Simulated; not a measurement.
# Na4Ag2Sb2, a composed functional: a self-consistent calculation at fixed positions

Program: an electronic-structure code (development build), plane waves with its own PAW datasets. The cell is strained, with displaced atoms. It was generated, and needn't be a real material.

## Input

Lengths are in Å, energies in eV and positions fractional. Keys for the starting density, mixing and convergence are left out.

```yaml
crystal:
  lattice:
    - [4.721572, 4.012836, -0.023046]
    - [4.676824, -3.960223, -0.022707]
    - [0.028425, 0.000248, -5.799156]
  atoms:
    - { symbol: Na, position: [0.682563, 0.967829, 0.778445] }
    - { symbol: Na, position: [0.291418, 0.069158, 0.288375] }
    - { symbol: Na, position: [0.94858, 0.689364, 0.2549] }
    - { symbol: Na, position: [0.0296, 0.329777, 0.736561] }
    - { symbol: Ag, position: [0.474931, 0.426278, 0.986007] }
    - { symbol: Ag, position: [0.459681, 0.473087, 0.461831] }
    - { symbol: Sb, position: [0.241828, 0.762149, 0.773379] }
    - { symbol: Sb, position: [0.820917, 0.198397, 0.218922] }
kpoints:
  mp_grid: { grid: [3, 3, 3], shift: [0.0, 0.0, 0.5] }
magnetization:
  spin_polarized: false
scf:
  occupations: { method: fermi_dirac, width: 0.1197 }
  lower_state_search: "off"
hamiltonian:
  pseudopotentials: { kind: paw }
  xc: { exchange: rpbe, correlation: vwn5 }
basis:
  ecutwfc: 420
```

## Result

- Free energy: -34414.9499 eV per cell, -4301.8687 eV per atom (its zero depends on the PAW datasets)
- Energy extrapolated to zero smearing: -34414.9459 eV per cell
- Valence electrons: 104
- k-points at the start of the run: 14
- Spin: not polarised

Electrons near each atom are the smooth valence density's integral over a sphere (radii in Å: Na 1.40, Ag 1.40, Sb 1.40). The spheres may overlap, only waves up to 11 Å⁻¹ are summed, and the values aren't ionic charges.

| Atom | Electrons |
|---|---|
| Na 1 | 8.23 |
| Na 2 | 8.25 |
| Na 3 | 8.23 |
| Na 4 | 8.24 |
| Ag 5 | 18.15 |
| Ag 6 | 18.07 |
| Sb 7 | 13.22 |
| Sb 8 | 13.23 |

Long-wave Fourier components of the smooth valence density, as the integral over the cell of the density times exp(-iG·r), in electrons:

| h k l | d, Å | Re | Im |
|---|---|---|---|
| 1 0 0 | 6.114 | -16.8 | -7.58 |
| 0 1 0 | 6.046 | -18.5 | -11.2 |
| 0 0 1 | 5.799 | 3.41 | -2.36 |
| 1 1 0 | 4.699 | 32.1 | 14.4 |
| 1 0 1 | 4.221 | 10.1 | 1.67 |
| 0 1 1 | 4.198 | -10.9 | -3.86 |
| 1 0 -1 | 4.194 | -11.1 | 7.60 |
| 0 1 -1 | 4.172 | 14.6 | -2.92 |
| 1 -1 0 | 3.986 | 7.21 | 2.66 |
| 1 1 1 | 3.668 | 2.87 | 3.44 |
| 1 1 -1 | 3.633 | 3.63 | 6.41 |
| 1 -1 1 | 3.285 | -21.4 | -10.7 |
| 1 -1 -1 | 3.285 | 14.7 | 7.61 |
| 2 0 0 | 3.057 | 10.2 | 16.3 |

This state isn't known to be the ground state.
